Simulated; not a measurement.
# ErB2, r2SCAN: a self-consistent calculation at fixed positions

Program: an electronic-structure code (development build), plane waves with its own PAW datasets. The cell is a known structure type with other elements put in, then strained and with its atoms displaced. It was generated, and needn't be a real material.

## Input

Lengths are in Å, energies in eV and positions fractional. Keys for the starting density, mixing and convergence are left out.

```yaml
crystal:
  lattice:
    - [-0.006232, 2.624766, 2.65083]
    - [2.590665, -0.023258, 2.667857]
    - [2.557588, 2.608716, 0.009819]
  atoms:
    - { symbol: Er, position: [0.033895, 0.996634, 0.010009] }
    - { symbol: B, position: [0.221793, 0.314106, 0.263258] }
    - { symbol: B, position: [0.747226, 0.711578, 0.798435] }
kpoints:
  mp_grid: { grid: [6, 6, 6], shift: [0.5, 0.0, 0.5] }
magnetization:
  spin_polarized: false
scf:
  occupations: { method: fermi_dirac, width: 0.0703 }
  lower_state_search: standard
hamiltonian:
  pseudopotentials: { kind: paw }
  xc: r2scan
basis:
  ecutwfc: 500
```

## Result

- Free energy: -12405.8573 eV per cell, -4135.2858 eV per atom (its zero depends on the PAW datasets)
- Energy extrapolated to zero smearing: -12405.8073 eV per cell
- Valence electrons: 28
- k-points at the start of the run: 108
- Spin: not polarised

Electrons near each atom are the smooth valence density's integral over a sphere (radii in Å: Er 1.40, B 1.15). The spheres may overlap, only waves up to 11 Å⁻¹ are summed, and the values aren't ionic charges.

| Atom | Electrons |
|---|---|
| Er 1 | 20.94 |
| B 2 | 2.80 |
| B 3 | 2.78 |

Long-wave Fourier components of the smooth valence density, as its integral over the cell times exp(-iG·r), in electrons:

| h k l | d, Å | Re | Im |
|---|---|---|---|
| 0 1 0 | 3.053 | 13.8 | 0.39 |
| 1 0 0 | 3.027 | 14.5 | -3.08 |
| 1 1 1 | 3.017 | 14.5 | -3.74 |
| 0 0 1 | 3.002 | 14.8 | -0.97 |
| 1 1 0 | 2.654 | 11.0 | -2.58 |
| 1 0 1 | 2.628 | 10.6 | -3.42 |
| 0 1 1 | 2.577 | 11.1 | 0.01 |
| 0 1 -1 | 1.870 | 9.81 | 0.85 |
| 2 1 1 | 1.865 | 8.92 | -4.21 |
| 1 2 1 | 1.858 | 9.49 | -2.26 |
| 1 -1 0 | 1.854 | 9.47 | -2.01 |
| 1 0 -1 | 1.839 | 9.57 | -1.17 |
| 1 1 2 | 1.826 | 9.11 | -3.03 |
| 1 2 0 | 1.603 | 7.35 | -1.28 |

This state isn't known to be the ground state.
